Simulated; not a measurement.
# Al2Te4Pb, a composed functional: a self-consistent calculation at fixed positions

Program: an electronic-structure code (development build), plane waves with its own PAW datasets. The cell is a known structure type with other elements put in, at an estimated volume. It was generated, and needn't be a real material.

## Input

Lengths are in Å, energies in eV and positions fractional. Keys for the starting density, mixing and convergence are left out.

```yaml
crystal:
  lattice:
    - [0.0, 6.052731, 0.0]
    - [6.052731, 0.0, 0.0]
    - [3.026366, 3.026366, -6.104145]
  atoms:
    - { symbol: Al, position: [0.75, 0.25, 0.5] }
    - { symbol: Te, position: [0.375, 0.375, 0.75] }
    - { symbol: Te, position: [0.625, 0.125, 0.25] }
    - { symbol: Te, position: [0.875, 0.875, 0.75] }
    - { symbol: Te, position: [0.125, 0.625, 0.25] }
    - { symbol: Pb, position: [0.0, 0.0, 0.0] }
    - { symbol: Al, position: [0.5, 0.5, 0.0] }
kpoints:
  mp_grid: { grid: [4, 4, 3], shift: [0.5, 0.5, 0.0] }
magnetization:
  spin_polarized: false
scf:
  occupations: { method: cold, width: 0.0155 }
  lower_state_search: "off"
hamiltonian:
  pseudopotentials: { kind: paw }
  xc: { exchange: r2scan, correlation: pbe }
basis:
  ecutwfc: 500
```

## Result

- Free energy: -40977.4846 eV per cell, -5853.9264 eV per atom (its zero depends on the PAW datasets)
- Energy extrapolated to zero smearing: -40977.4846 eV per cell
- Valence electrons: 84
- k-points at the start of the run: 24
- Spin: not polarised

Electrons near each atom are the smooth valence density's integral over a sphere (radii in Å: Al 1.40, Te 1.40, Pb 1.40). The spheres may overlap, only waves up to 11 Å⁻¹ are summed, and the values aren't ionic charges.

| Atom | Electrons |
|---|---|
| Al 1 | 2.03 |
| Te 2 | 14.30 |
| Te 3 | 14.30 |
| Te 4 | 14.30 |
| Te 5 | 14.30 |
| Pb 6 | 12.43 |
| Al 7 | 2.03 |

Long-wave Fourier components of the smooth valence density, as its integral over the cell times exp(-iG·r), in electrons:

| h k l | d, Å | Re | Im |
|---|---|---|---|
| 0 0 1 | 6.104 | 11.6 | 0.00 |
| 0 1 1 | 5.423 | 9.43 | 1.64 |
| 1 0 1 | 5.423 | 9.43 | -1.64 |
| 0 1 0 | 5.423 | 9.43 | -1.64 |
| 1 0 0 | 5.423 | 9.43 | 1.64 |
| 1 1 1 | 4.280 | 9.82 | 0.00 |
| 1 -1 0 | 4.280 | 9.82 | 0.00 |
| 1 1 2 | 3.504 | 10.2 | -42.7 |
| 1 -1 1 | 3.504 | 10.2 | 42.7 |
| 1 -1 -1 | 3.504 | 10.2 | -42.7 |
| 1 1 0 | 3.504 | 10.2 | 42.7 |
| 0 1 2 | 3.377 | 7.77 | -0.53 |
| 1 0 2 | 3.377 | 7.77 | 0.53 |
| 0 1 -1 | 3.377 | 7.77 | 0.53 |

This state isn't known to be the ground state.
